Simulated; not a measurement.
# Eu2O2, a composed functional: a self-consistent calculation at fixed positions

Program: an electronic-structure code (development build), plane waves with its own PAW datasets. The cell is strained, with displaced atoms. It was generated, and needn't be a real material.

## Input

Lengths are in Å, energies in eV and positions fractional. Keys for the starting density, mixing and convergence are left out.

```yaml
crystal:
  lattice:
    - [-2.617759, 0.017554, 2.608308]
    - [2.727168, -0.041797, 2.717717]
    - [-0.059351, 5.244345, -0.024243]
  atoms:
    - { symbol: Eu, position: [0.987589, 0.017468, 0.015611], spin: 7.0 }
    - { symbol: Eu, position: [0.496714, 0.471397, 0.506164], spin: 7.0 }
    - { symbol: O, position: [0.021406, 0.965542, 0.46785] }
    - { symbol: O, position: [0.519097, 0.4941, 0.005928] }
kpoints:
  mp_grid: { grid: [3, 3, 2], shift: [0, 0, 0] }
magnetization:
  spin_polarized: true
scf:
  occupations: { method: fermi_dirac }
hamiltonian:
  pseudopotentials: { kind: paw }
  xc:
    exchange: pbe
    correlation: pbe
    exx: { coeff: 0.208, omega: 0.215 }
basis:
  ecutwfc: 420
```

## Result

The hybrid ran on the mesh above. Its free energy and density were then corrected to a 5×5×4 mesh, by adding the change that a PBE run showed between the two meshes.

- Free energy: -18676.7309 eV per cell, -4669.1827 eV per atom (its zero depends on the PAW datasets)
- Valence electrons: 46
- k-points at the start of the run: 10
- Spin: collinear
- Total spin moment of the cell: about 14.0 μB

Electrons near each atom are the smooth valence density's integral over a sphere (radii in Å: Eu 1.40, O 0.95). The spheres may overlap, only waves up to 11 Å⁻¹ are summed, and the values aren't ionic charges. The spin moments are the program's own, from other spheres that don't overlap.

| Atom | Electrons | Spin moment, μB |
|---|---|---|
| Eu 1 | 14.90 | 6.69 |
| Eu 2 | 14.87 | 6.79 |
| O 3 | 5.62 | -0.08 |
| O 4 | 5.61 | -0.08 |

Long-wave Fourier components of the smooth valence density, as its integral over the cell times exp(-iG·r), in electrons:

| h k l | d, Å | Re | Im |
|---|---|---|---|
| 0 0 1 | 5.243 | 0.07 | -2.17 |
| 0 1 0 | 3.849 | 0.00 | -2.47 |
| 1 0 0 | 3.695 | -0.04 | 0.59 |
| 0 1 -1 | 3.136 | 10.7 | 1.67 |
| 0 1 1 | 3.071 | 10.8 | -2.55 |
| 1 0 1 | 3.034 | 10.7 | 0.04 |
| 1 0 -1 | 3.007 | 10.7 | 4.20 |
| 1 -1 0 | 2.670 | 25.6 | -1.89 |
| 1 1 0 | 2.661 | 25.9 | 1.47 |
| 0 0 2 | 2.622 | 25.2 | -1.01 |
| 1 -1 1 | 2.401 | 0.08 | 2.13 |
| 1 1 -1 | 2.381 | 0.23 | -1.10 |
| 1 1 1 | 2.365 | 0.15 | -3.70 |
| 1 -1 -1 | 2.358 | 0.27 | 4.57 |

This state isn't known to be the ground state.
